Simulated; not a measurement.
# K3NaSe2O8, PBEsol: a self-consistent calculation at fixed positions

Program: an electronic-structure code (development build), plane waves with its own PAW datasets. The cell is a known structure type with other elements put in, at an estimated volume. It was generated, and needn't be a real material.

## Input

Lengths are in Å, energies in eV and positions fractional. Keys for the starting density, mixing and convergence are left out.

```yaml
crystal:
  lattice:
    - [2.871714, 4.973953, 0.0]
    - [-2.871714, 4.973953, 0.0]
    - [0.0, 0.0, 7.390488]
  atoms:
    - { symbol: K, position: [0.0, 0.0, 0.0] }
    - { symbol: Na, position: [0.0, 0.0, 0.5] }
    - { symbol: K, position: [0.66667, 0.66666, 0.6831] }
    - { symbol: K, position: [0.33333, 0.33334, 0.3169] }
    - { symbol: Se, position: [0.66667, 0.66666, 0.2338] }
    - { symbol: Se, position: [0.33333, 0.33334, 0.7662] }
    - { symbol: O, position: [0.66667, 0.66666, 0.0316] }
    - { symbol: O, position: [0.33333, 0.33334, 0.9684] }
    - { symbol: O, position: [0.8073, 0.3854, 0.3018] }
    - { symbol: O, position: [0.8073, 0.8073, 0.3018] }
    - { symbol: O, position: [0.3854, 0.8073, 0.3018] }
    - { symbol: O, position: [0.1927, 0.6146, 0.6982] }
    - { symbol: O, position: [0.6146, 0.1927, 0.6982] }
    - { symbol: O, position: [0.1927, 0.1927, 0.6982] }
kpoints:
  mp_grid: { grid: [4, 4, 3], shift: [0.0, 0.0, 0.0] }
magnetization:
  spin_polarized: false
scf:
  occupations: { method: fermi_dirac }
  lower_state_search: "off"
hamiltonian:
  pseudopotentials: { kind: paw }
  xc: pbesol
basis:
  ecutwfc: 420
```

## Result

- Free energy: -21352.6002 eV per cell, -1525.1857 eV per atom (its zero depends on the PAW datasets)
- Energy extrapolated to zero smearing: -21352.6002 eV per cell
- Valence electrons: 116
- k-points at the start of the run: 9
- Spin: not polarised

Electrons near each atom are the smooth valence density's integral over a sphere (radii in Å: K 1.40, Na 1.40, Se 1.40, O 0.95). The spheres may overlap, only waves up to 11 Å⁻¹ are summed, and the values aren't ionic charges.

| Atom | Electrons |
|---|---|
| K 1 | 7.81 |
| Na 2 | 8.32 |
| K 3 | 7.87 |
| K 4 | 7.87 |
| Se 5 | 21.51 |
| Se 6 | 21.51 |
| O 7 | 6.05 |
| O 8 | 6.05 |
| O 9 | 6.09 |
| O 10 | 6.09 |
| O 11 | 6.09 |
| O 12 | 6.09 |
| O 13 | 6.09 |
| O 14 | 6.09 |

Long-wave Fourier components of the smooth valence density, as its integral over the cell times exp(-iG·r), in electrons:

| h k l | d, Å | Re | Im |
|---|---|---|---|
| 0 0 1 | 7.391 | -3.63 | 0.00 |
| 0 1 0 | 4.974 | -11.5 | 0.00 |
| 1 0 0 | 4.974 | -11.5 | 0.00 |
| 1 1 0 | 4.974 | -11.5 | 0.00 |
| 0 1 1 | 4.126 | 20.3 | 0.00 |
| 0 1 -1 | 4.126 | -29.9 | 0.00 |
| 1 1 1 | 4.126 | -29.9 | 0.00 |
| 1 1 -1 | 4.126 | 20.3 | 0.00 |
| 1 0 1 | 4.126 | 20.3 | 0.00 |
| 1 0 -1 | 4.126 | -29.9 | 0.00 |
| 0 0 2 | 3.695 | -32.6 | 0.00 |
| 0 1 2 | 2.966 | 27.8 | 0.00 |
| 0 1 -2 | 2.966 | 14.8 | 0.00 |
| 1 0 2 | 2.966 | 27.8 | 0.00 |

This state isn't known to be the ground state.
